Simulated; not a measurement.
# La2Cu8P6, a composed functional: a self-consistent calculation at fixed positions

Program: an electronic-structure code (development build), plane waves with its own PAW datasets. The cell is disordered. It was generated, and needn't be a real material.

## Input

Lengths are in Å, energies in eV and positions fractional. Keys for the starting density, mixing and convergence are left out.

```yaml
crystal:
  lattice:
    - [4.996678, -3.237091, -0.912784]
    - [3.253606, 6.020944, -1.390503]
    - [-0.295344, 0.671643, 6.536626]
  atoms:
    - { symbol: La, position: [0.183982, 0.144791, 0.135254] }
    - { symbol: La, position: [0.248822, 0.572522, 0.522586] }
    - { symbol: Cu, position: [0.341727, 0.653758, 0.115481] }
    - { symbol: Cu, position: [0.8884, 0.339117, 0.800655] }
    - { symbol: Cu, position: [0.487804, 0.918734, 0.426464] }
    - { symbol: Cu, position: [0.189579, 0.994527, 0.631552] }
    - { symbol: Cu, position: [0.771651, 0.621101, 0.601351] }
    - { symbol: Cu, position: [0.43234, 0.364959, 0.88707] }
    - { symbol: Cu, position: [0.810257, 0.582689, 0.141816] }
    - { symbol: Cu, position: [0.511625, 0.913132, 0.92471] }
    - { symbol: P, position: [0.077884, 0.792713, 0.859525] }
    - { symbol: P, position: [0.52111, 0.25193, 0.563227] }
    - { symbol: P, position: [0.721637, 0.208775, 0.098171] }
    - { symbol: P, position: [0.961901, 0.227467, 0.467414] }
    - { symbol: P, position: [0.568291, 0.409669, 0.302409] }
    - { symbol: P, position: [0.853444, 0.888717, 0.358377] }
kpoints:
  mp_grid: { grid: [3, 3, 3], shift: [0.5, 0.5, 0.0] }
magnetization:
  spin_polarized: false
scf:
  occupations: { method: fermi_dirac }
  lower_state_search: "off"
hamiltonian:
  pseudopotentials: { kind: paw }
  xc: { exchange: { rpbe: 0.84, pbe: 0.16 }, correlation: lyp }
basis:
  ecutwfc: 420
```

## Result

- Free energy: -70098.5853 eV per cell, -4381.1616 eV per atom (its zero depends on the PAW datasets)
- Energy extrapolated to zero smearing: -70098.4751 eV per cell
- Valence electrons: 204
- k-points at the start of the run: 14
- Spin: not polarised

Electrons near each atom are the smooth valence density's integral over a sphere (radii in Å: La 1.40, Cu 1.40, P 1.39). The spheres may overlap, only waves up to 11 Å⁻¹ are summed, and the values aren't ionic charges.

| Atom | Electrons |
|---|---|
| La 1 | 8.45 |
| La 2 | 8.41 |
| Cu 3 | 18.61 |
| Cu 4 | 18.56 |
| Cu 5 | 18.69 |
| Cu 6 | 18.76 |
| Cu 7 | 18.64 |
| Cu 8 | 18.70 |
| Cu 9 | 18.52 |
| Cu 10 | 18.44 |
| P 11 | 4.64 |
| P 12 | 4.84 |
| P 13 | 4.85 |
| P 14 | 4.71 |
| P 15 | 5.14 |
| P 16 | 4.57 |

Long-wave Fourier components of the smooth valence density, as its integral over the cell times exp(-iG·r), in electrons:

| h k l | d, Å | Re | Im |
|---|---|---|---|
| 0 1 0 | 6.901 | -11.3 | 15.3 |
| 0 0 1 | 6.312 | 8.68 | 16.2 |
| 1 0 0 | 5.824 | -26.9 | -0.96 |
| 0 1 -1 | 5.040 | -41.8 | -13.4 |
| 1 0 -1 | 4.944 | -13.9 | -11.3 |
| 1 -1 0 | 4.641 | -14.2 | -15.9 |
| 0 1 1 | 4.351 | 1.13 | -5.40 |
| 1 1 0 | 4.282 | -14.9 | -45.0 |
| 1 1 -1 | 4.109 | 1.13 | 10.8 |
| 1 -1 -1 | 3.935 | -19.7 | 12.9 |
| 1 0 1 | 3.828 | -13.7 | 6.60 |
| 1 -1 1 | 3.570 | 10.1 | 14.2 |
| 0 2 0 | 3.450 | 19.6 | 9.18 |
| 0 2 -1 | 3.234 | 18.2 | 7.00 |

This state isn't known to be the ground state.
